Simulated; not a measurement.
# Hg2U, r2SCAN: a self-consistent calculation at fixed positions

Program: an electronic-structure code (development build), plane waves with its own PAW datasets. The cell matches entry 1523638 of the Crystallography Open Database, at 1.030 times its volume per atom.

## Input

Lengths are in Å, energies in eV and positions fractional. Keys for the starting density, mixing and convergence are left out.

```yaml
crystal:
  lattice:
    - [2.51289, 4.352451, 0.0]
    - [-2.51289, 4.352451, 0.0]
    - [0.0, 0.0, 3.250193]
  atoms:
    - { symbol: Hg, position: [0.3333, 0.3334, 0.5] }
    - { symbol: Hg, position: [0.6666, 0.6667, 0.5] }
    - { symbol: U, position: [0.0, 0.0, 0.0] }
kpoints:
  mp_grid: { grid: [4, 4, 6], shift: [0.0, 0.0, 0.0] }
magnetization:
  spin_polarized: false
scf:
  occupations: { method: gaussian, width: 0.2026 }
  lower_state_search: "off"
hamiltonian:
  pseudopotentials: { kind: paw }
  xc: r2scan
basis:
  ecutwfc: 500
```

## Result

- Free energy: -41753.8669 eV per cell, -13917.9556 eV per atom (its zero depends on the PAW datasets)
- Energy extrapolated to zero smearing: -41753.7774 eV per cell
- Valence electrons: 54
- k-points at the start of the run: 28
- Spin: not polarised

Electrons near each atom are the smooth valence density's integral over a sphere (radii in Å: Hg 1.40, U 1.40). The spheres may overlap, only waves up to 11 Å⁻¹ are summed, and the values aren't ionic charges.

| Atom | Electrons |
|---|---|
| Hg 1 | 18.72 |
| Hg 2 | 18.72 |
| U 3 | 10.84 |

Long-wave Fourier components of the smooth valence density, as the integral over the cell of the density times exp(-iG·r), in electrons:

| h k l | d, Å | Re | Im |
|---|---|---|---|
| 0 1 0 | 4.353 | -7.12 | 0.01 |
| 1 0 0 | 4.353 | -7.12 | -0.01 |
| 1 1 0 | 4.353 | -7.12 | 0.00 |
| 0 0 1 | 3.250 | -20.7 | 0.00 |
| 0 1 1 | 2.604 | 15.0 | 0.00 |
| 0 1 -1 | 2.604 | 15.0 | 0.00 |
| 1 0 1 | 2.604 | 15.0 | 0.00 |
| 1 0 -1 | 2.604 | 15.0 | 0.00 |
| 1 1 1 | 2.604 | 15.0 | 0.00 |
| 1 1 -1 | 2.604 | 15.0 | 0.00 |
| 1 -1 0 | 2.513 | 25.0 | 0.01 |
| 1 2 0 | 2.513 | 25.0 | -0.01 |
| 2 1 0 | 2.513 | 25.0 | 0.01 |
| 0 2 0 | 2.176 | -5.97 | 0.01 |

A later search on this cell and these settings reached a state 3.0 meV per atom lower, so the state above isn't the ground state.
